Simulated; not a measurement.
# Zr4C4, PBE: a self-consistent calculation at fixed positions

Program: an electronic-structure code (development build), plane waves with its own PAW datasets. The cell is disordered. It was generated, and needn't be a real material.

## Input

Lengths are in Å, energies in eV and positions fractional. Keys for the starting density, mixing and convergence are left out.

```yaml
crystal:
  lattice:
    - [5.088927, -0.532121, 0.000728]
    - [-0.200605, 4.408645, 0.0376]
    - [0.573376, -0.666216, 5.207234]
  atoms:
    - { symbol: Zr, position: [0.313199, 0.968367, 0.192577] }
    - { symbol: Zr, position: [0.321334, 0.439363, 0.633989] }
    - { symbol: Zr, position: [0.839148, 0.191108, 0.947905] }
    - { symbol: Zr, position: [0.771372, 0.866089, 0.43398] }
    - { symbol: C, position: [0.985025, 0.714773, 0.940378] }
    - { symbol: C, position: [0.524747, 0.474918, 0.187587] }
    - { symbol: C, position: [0.613352, 0.689393, 0.925383] }
    - { symbol: C, position: [0.444719, 0.994909, 0.758092] }
kpoints:
  mp_grid: { grid: [4, 4, 4], shift: [0.5, 0.0, 0.0] }
magnetization:
  spin_polarized: false
scf:
  occupations: { method: fermi_dirac }
  lower_state_search: "off"
hamiltonian:
  pseudopotentials: { kind: paw }
  xc: pbe
basis:
  ecutwfc: 420
```

## Result

- Free energy: -17734.5020 eV per cell, -2216.8127 eV per atom (its zero depends on the PAW datasets)
- Energy extrapolated to zero smearing: -17734.4079 eV per cell
- Valence electrons: 64
- k-points at the start of the run: 32
- Spin: not polarised

Electrons near each atom are the smooth valence density's integral over a sphere (radii in Å: Zr 1.40, C 1.06). The spheres may overlap, only waves up to 11 Å⁻¹ are summed, and the values aren't ionic charges.

| Atom | Electrons |
|---|---|
| Zr 1 | 10.38 |
| Zr 2 | 10.18 |
| Zr 3 | 10.39 |
| Zr 4 | 10.21 |
| C 5 | 3.64 |
| C 6 | 3.76 |
| C 7 | 3.76 |
| C 8 | 3.69 |

Long-wave Fourier components of the smooth valence density, as its integral over the cell times exp(-iG·r), in electrons:

| h k l | d, Å | Re | Im |
|---|---|---|---|
| 0 0 1 | 5.212 | 5.00 | 0.48 |
| 1 0 0 | 5.032 | -7.02 | 1.98 |
| 0 1 0 | 4.339 | 7.23 | 2.42 |
| 1 0 1 | 3.826 | 3.57 | 4.51 |
| 1 -1 0 | 3.533 | 4.78 | 5.34 |
| 0 1 -1 | 3.524 | -2.17 | 3.56 |
| 1 0 -1 | 3.444 | 3.28 | 1.92 |
| 0 1 1 | 3.173 | 6.67 | -10.7 |
| 1 -1 1 | 3.170 | -18.2 | -5.16 |
| 1 1 0 | 3.085 | -0.04 | 2.75 |
| 1 -1 -1 | 2.728 | -2.25 | -3.83 |
| 1 1 -1 | 2.668 | 12.4 | -9.23 |
| 1 1 1 | 2.642 | 1.05 | -9.25 |
| 0 0 2 | 2.606 | 2.04 | 0.07 |

This state isn't known to be the ground state.
